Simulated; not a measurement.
# B2La2N2Ni2, PBE: a self-consistent calculation at fixed positions

Program: an electronic-structure code (development build), plane waves with its own PAW datasets. The cell is strained, with displaced atoms. It was generated, and needn't be a real material.

## Input

Lengths are in Å, energies in eV and positions fractional. Keys for the starting density, mixing and convergence are left out.

```yaml
crystal:
  lattice:
    - [3.751141, -0.015288, 0.012795]
    - [-0.015288, 3.804025, -0.000829]
    - [0.026207, -0.001699, 7.573443]
  atoms:
    - { symbol: B, position: [0.735939, 0.755081, 0.433216] }
    - { symbol: B, position: [0.207936, 0.20124, 0.565714] }
    - { symbol: La, position: [0.272626, 0.252674, 0.164407] }
    - { symbol: La, position: [0.687912, 0.760536, 0.814481] }
    - { symbol: "N", position: [0.754157, 0.83102, 0.178953] }
    - { symbol: "N", position: [0.28191, 0.301953, 0.833258] }
    - { symbol: Ni, position: [0.709379, 0.22998, 0.47051] }
    - { symbol: Ni, position: [0.251254, 0.715073, 0.520889] }
kpoints:
  mp_grid: { grid: [5, 5, 3], shift: [0.0, 0.0, 0.5] }
magnetization:
  spin_polarized: false
scf:
  occupations: { method: fermi_dirac }
  lower_state_search: "off"
hamiltonian:
  pseudopotentials: { kind: paw }
  xc: pbe
basis:
  ecutwfc: 420
```

## Result

- Free energy: -25263.1565 eV per cell, -3157.8946 eV per atom (its zero depends on the PAW datasets)
- Energy extrapolated to zero smearing: -25263.1359 eV per cell
- Valence electrons: 74
- k-points at the start of the run: 38
- Spin: not polarised

Electrons near each atom are the smooth valence density's integral over a sphere (radii in Å: B 1.15, La 1.40, N 1.02, Ni 1.38). The spheres may overlap, only waves up to 11 Å⁻¹ are summed, and the values aren't ionic charges.

| Atom | Electrons |
|---|---|
| B 1 | 3.16 |
| B 2 | 3.03 |
| La 3 | 8.34 |
| La 4 | 8.36 |
| N 5 | 4.71 |
| N 6 | 4.74 |
| Ni 7 | 18.52 |
| Ni 8 | 18.53 |

Long-wave Fourier components of the smooth valence density, as its integral over the cell times exp(-iG·r), in electrons:

| h k l | d, Å | Re | Im |
|---|---|---|---|
| 0 0 1 | 7.573 | -26.0 | -0.53 |
| 0 1 0 | 3.804 | 0.20 | -0.47 |
| 0 0 2 | 3.787 | 19.8 | 0.99 |
| 1 0 0 | 3.751 | -7.23 | -0.73 |
| 0 1 -1 | 3.400 | 6.98 | 2.00 |
| 0 1 1 | 3.399 | -4.74 | -3.86 |
| 1 0 1 | 3.370 | 6.07 | -1.38 |
| 1 0 -1 | 3.352 | -1.99 | 0.59 |
| 0 1 -2 | 2.684 | -7.32 | 0.14 |
| 0 1 2 | 2.683 | 4.34 | -1.51 |
| 1 -1 0 | 2.682 | -11.0 | 4.20 |
| 1 0 2 | 2.674 | -10.9 | -4.30 |
| 1 1 0 | 2.660 | 10.8 | 9.42 |
| 1 0 -2 | 2.656 | 7.49 | 0.76 |

This state isn't known to be the ground state.
